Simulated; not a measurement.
# Sb2Te4Sn, r2SCANh: a self-consistent calculation at fixed positions

Program: an electronic-structure code (development build), plane waves with its own PAW datasets. The cell is strained, with displaced atoms. It was generated, and needn't be a real material.

## Input

Lengths are in Å, energies in eV and positions fractional. Keys for the starting density, mixing and convergence are left out.

```yaml
crystal:
  lattice:
    - [4.293611, -0.026197, -0.000297]
    - [-2.169492, 3.789463, -0.093511]
    - [-2.155325, 0.923102, 13.587369]
  atoms:
    - { symbol: Sb, position: [0.42286, 0.571864, 0.305774] }
    - { symbol: Sb, position: [0.561789, 0.418577, 0.696034] }
    - { symbol: Te, position: [0.147507, 0.839459, 0.444357] }
    - { symbol: Te, position: [0.857334, 0.166251, 0.555527] }
    - { symbol: Sn, position: [0.024858, 0.023676, 0.000617] }
    - { symbol: Te, position: [0.286238, 0.723432, 0.858973] }
    - { symbol: Te, position: [0.725132, 0.287749, 0.14469] }
kpoints:
  mp_grid: { grid: [3, 3, 1], shift: [0, 0, 0] }
magnetization:
  spin_polarized: false
scf:
  occupations: { method: fermi_dirac, width: 0.0131 }
hamiltonian:
  pseudopotentials: { kind: paw }
  xc: r2scanh
basis:
  ecutwfc: 500
```

## Result

The hybrid ran on the mesh above. Its free energy and density were then corrected to a 5×5×2 mesh, by adding the change that an r2SCAN run showed between the two meshes.

- Free energy: -47015.3076 eV per cell, -6716.4725 eV per atom (its zero depends on the PAW datasets)
- Valence electrons: 108
- k-points at the start of the run: 5
- Spin: not polarised

Electrons near each atom are the smooth valence density's integral over a sphere (radii in Å: Sb 1.40, Te 1.40, Sn 1.40). The spheres may overlap, only waves up to 11 Å⁻¹ are summed, and the values aren't ionic charges.

| Atom | Electrons |
|---|---|
| Sb 1 | 12.86 |
| Sb 2 | 12.85 |
| Te 3 | 14.11 |
| Te 4 | 14.11 |
| Sn 5 | 12.02 |
| Te 6 | 14.03 |
| Te 7 | 14.04 |

Long-wave Fourier components of the smooth valence density, as the integral over the cell of the density times exp(-iG·r), in electrons:

| h k l | d, Å | Re | Im |
|---|---|---|---|
| 0 0 1 | 13.606 | -6.03 | -0.23 |
| 0 0 2 | 6.803 | 7.18 | 0.29 |
| 0 0 3 | 4.535 | -4.24 | 0.30 |
| 0 1 0 | 3.774 | -1.86 | -2.00 |
| 1 -1 -1 | 3.727 | -1.73 | -0.52 |
| 1 -1 0 | 3.705 | -6.24 | 0.15 |
| 1 0 0 | 3.689 | 0.02 | -2.39 |
| 0 1 1 | 3.677 | 0.57 | -0.08 |
| 1 0 -1 | 3.669 | -2.39 | -0.08 |
| 0 1 -1 | 3.598 | 3.52 | -1.45 |
| 1 -1 -2 | 3.493 | 3.59 | 0.26 |
| 1 0 1 | 3.461 | 3.01 | -1.88 |
| 1 -1 1 | 3.441 | 1.58 | 0.25 |
| 1 0 -2 | 3.412 | -2.68 | -0.58 |

This state isn't known to be the ground state.
